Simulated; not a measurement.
# Tl2Br2S2, BLYP: a self-consistent calculation at fixed positions

Program: an electronic-structure code (development build), plane waves with its own PAW datasets. The cell is a known structure type with other elements put in, at an estimated volume. It was generated, and needn't be a real material.

## Input

Lengths are in Å, energies in eV and positions fractional. Keys for the starting density, mixing and convergence are left out.

```yaml
crystal:
  lattice:
    - [6.35036, 0.0, 0.0]
    - [0.0, 4.352494, 0.0]
    - [-0.20631, 0.0, 8.88607]
  atoms:
    - { symbol: Tl, position: [0.049, 0.25, 0.202] }
    - { symbol: Tl, position: [0.951, 0.75, 0.798] }
    - { symbol: Br, position: [0.737, 0.25, 0.027] }
    - { symbol: Br, position: [0.263, 0.75, 0.973] }
    - { symbol: S, position: [0.351, 0.25, 0.364] }
    - { symbol: S, position: [0.649, 0.75, 0.636] }
kpoints:
  mp_grid: { grid: [3, 4, 2], shift: [0.5, 0.0, 0.5] }
magnetization:
  spin_polarized: false
scf:
  occupations: { method: fermi_dirac }
  lower_state_search: "off"
hamiltonian:
  pseudopotentials: { kind: paw }
  xc: blyp
basis:
  ecutwfc: 420
```

## Result

- Free energy: -30346.0128 eV per cell, -5057.6688 eV per atom (its zero depends on the PAW datasets)
- Energy extrapolated to zero smearing: -30345.9982 eV per cell
- Valence electrons: 52
- k-points at the start of the run: 9
- Spin: not polarised

Electrons near each atom are the smooth valence density's integral over a sphere (radii in Å: Tl 1.40, Br 1.40, S 1.32). The spheres may overlap, only waves up to 11 Å⁻¹ are summed, and the values aren't ionic charges.

| Atom | Electrons |
|---|---|
| Tl 1 | 11.29 |
| Tl 2 | 11.29 |
| Br 3 | 6.06 |
| Br 4 | 6.06 |
| S 5 | 5.07 |
| S 6 | 5.07 |

Long-wave Fourier components of the smooth valence density, as its integral over the cell times exp(-iG·r), in electrons:

| h k l | d, Å | Re | Im |
|---|---|---|---|
| 0 0 1 | 8.886 | 12.1 | 0.00 |
| 1 0 0 | 6.349 | 13.7 | 0.00 |
| 1 0 -1 | 5.223 | 18.3 | 0.00 |
| 1 0 1 | 5.110 | -1.43 | 0.00 |
| 0 0 2 | 4.443 | -7.72 | 0.00 |
| 0 1 1 | 3.909 | -23.4 | 0.00 |
| 0 1 -1 | 3.909 | 23.4 | 0.00 |
| 1 0 -2 | 3.680 | -17.9 | 0.00 |
| 1 0 2 | 3.601 | -6.91 | 0.00 |
| 1 1 0 | 3.590 | -2.88 | 0.00 |
| 1 -1 0 | 3.590 | 2.88 | 0.00 |
| 1 1 -1 | 3.344 | 19.7 | 0.00 |
| 1 -1 -1 | 3.344 | -19.7 | 0.00 |
| 1 1 1 | 3.313 | -2.55 | 0.00 |

This state isn't known to be the ground state.
